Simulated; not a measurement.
# AsSe, PBE: a self-consistent calculation at fixed positions

Program: an electronic-structure code (development build), plane waves with its own PAW datasets. The cell is a known structure type with other elements put in, then strained and with its atoms displaced. It was generated, and needn't be a real material.

## Input

Lengths are in Å, energies in eV and positions fractional. Keys for the starting density, mixing and convergence are left out.

```yaml
crystal:
  lattice:
    - [0.011784, 2.89315, 2.919276]
    - [2.96351, -0.015378, 2.946439]
    - [2.929216, 2.886018, 0.018916]
  atoms:
    - { symbol: As, position: [0.026665, 0.082674, 0.006418] }
    - { symbol: Se, position: [0.58856, 0.352786, 0.512919] }
kpoints:
  mp_grid: { grid: [5, 5, 5], shift: [0.0, 0.5, 0.5] }
magnetization:
  spin_polarized: false
scf:
  occupations: { method: fermi_dirac }
  lower_state_search: "off"
hamiltonian:
  pseudopotentials: { kind: paw }
  xc: pbe
basis:
  ecutwfc: 420
```

## Result

- Free energy: -10324.6275 eV per cell, -5162.3138 eV per atom (its zero depends on the PAW datasets)
- Energy extrapolated to zero smearing: -10324.6064 eV per cell
- Valence electrons: 31
- k-points at the start of the run: 63
- Spin: not polarised

Electrons near each atom are the smooth valence density's integral over a sphere (radii in Å: As 1.40, Se 1.40). The spheres may overlap, only waves up to 11 Å⁻¹ are summed, and the values aren't ionic charges.

| Atom | Electrons |
|---|---|
| As 1 | 13.90 |
| Se 2 | 14.99 |

Long-wave Fourier components of the smooth valence density, as its integral over the cell times exp(-iG·r), in electrons:

| h k l | d, Å | Re | Im |
|---|---|---|---|
| 0 1 0 | 3.401 | 2.30 | -14.6 |
| 1 1 1 | 3.377 | -3.13 | -10.4 |
| 1 0 0 | 3.360 | 0.71 | 4.35 |
| 0 0 1 | 3.349 | -0.86 | 0.50 |
| 0 1 1 | 2.940 | 15.5 | 2.80 |
| 1 1 0 | 2.923 | 17.5 | -2.36 |
| 1 0 1 | 2.897 | 18.1 | -8.33 |
| 1 2 1 | 2.089 | 5.19 | 0.54 |
| 1 -1 0 | 2.072 | 7.65 | -5.45 |
| 0 1 -1 | 2.061 | 10.8 | 3.36 |
| 1 0 -1 | 2.057 | 14.5 | -4.63 |
| 1 1 2 | 2.056 | 13.1 | -3.47 |
| 2 1 1 | 2.055 | 12.3 | -7.86 |
| 0 2 1 | 1.782 | 4.33 | -12.3 |

This state isn't known to be the ground state.
